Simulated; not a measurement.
# BrSmBi2O4, PBE: a self-consistent calculation at fixed positions

Program: an electronic-structure code (development build), plane waves with its own PAW datasets. The cell is strained, with displaced atoms. It was generated, and needn't be a real material.

## Input

Lengths are in Å, energies in eV and positions fractional. Keys for the starting density, mixing and convergence are left out.

```yaml
crystal:
  lattice:
    - [3.909509, -0.009728, 0.002062]
    - [-0.009728, 3.911726, 0.005858]
    - [0.004851, 0.013779, 9.184341]
  atoms:
    - { symbol: Br, position: [0.969126, 0.001022, 0.499536] }
    - { symbol: Sm, position: [0.002967, 0.998871, 0.997116] }
    - { symbol: Bi, position: [0.507573, 0.514177, 0.739445] }
    - { symbol: Bi, position: [0.518196, 0.520438, 0.267824] }
    - { symbol: O, position: [0.510925, 0.986822, 0.844749] }
    - { symbol: O, position: [0.99729, 0.524255, 0.837228] }
    - { symbol: O, position: [0.518502, 0.073663, 0.137686] }
    - { symbol: O, position: [9.9e-05, 0.45547, 0.128704] }
kpoints:
  mp_grid: { grid: [5, 5, 2], shift: [0.0, 0.5, 0.0] }
magnetization:
  spin_polarized: true
scf:
  occupations: { method: fermi_dirac }
hamiltonian:
  pseudopotentials: { kind: paw }
  xc: pbe
basis:
  ecutwfc: 420
```

## Result

- Free energy: -38094.1065 eV per cell, -4761.7633 eV per atom (its zero depends on the PAW datasets)
- Energy extrapolated to zero smearing: -38094.0270 eV per cell
- Valence electrons: 77
- k-points at the start of the run: 26
- Spin: collinear
- Total spin moment of the cell: about 5.0 μB

Electrons near each atom are the smooth valence density's integral over a sphere (radii in Å: Br 1.40, Sm 1.40, Bi 1.40, O 0.95). The spheres may overlap, only waves up to 11 Å⁻¹ are summed, and the values aren't ionic charges. The spin moments are the program's own, from other spheres that don't overlap.

| Atom | Electrons | Spin moment, μB |
|---|---|---|
| Br 1 | 6.05 | 0.00 |
| Sm 2 | 13.87 | 4.85 |
| Bi 3 | 12.89 | 0.00 |
| Bi 4 | 12.66 | 0.00 |
| O 5 | 5.74 | -0.03 |
| O 6 | 5.74 | -0.03 |
| O 7 | 5.70 | -0.03 |
| O 8 | 5.68 | -0.04 |

Long-wave Fourier components of the smooth valence density, as its integral over the cell times exp(-iG·r), in electrons:

| h k l | d, Å | Re | Im |
|---|---|---|---|
| 0 0 1 | 9.184 | 20.0 | 1.49 |
| 0 0 2 | 4.592 | -10.3 | 0.49 |
| 0 1 0 | 3.912 | -4.78 | -0.33 |
| 1 0 0 | 3.909 | -4.56 | 3.22 |
| 0 1 1 | 3.603 | 4.61 | -1.83 |
| 1 0 1 | 3.599 | 8.90 | -0.09 |
| 1 0 -1 | 3.596 | 7.52 | -0.85 |
| 0 1 -1 | 3.595 | 11.2 | -1.91 |
| 0 0 3 | 3.061 | -6.27 | -3.95 |
| 0 1 2 | 2.982 | 22.3 | -1.41 |
| 1 0 2 | 2.978 | 26.8 | -1.60 |
| 1 0 -2 | 2.975 | 26.8 | -0.52 |
| 0 1 -2 | 2.973 | 30.9 | -1.94 |
| 1 -1 0 | 2.772 | 8.10 | 0.35 |

This state isn't known to be the ground state. An open f shell has many self-consistent states, and a run often ends in a higher one.
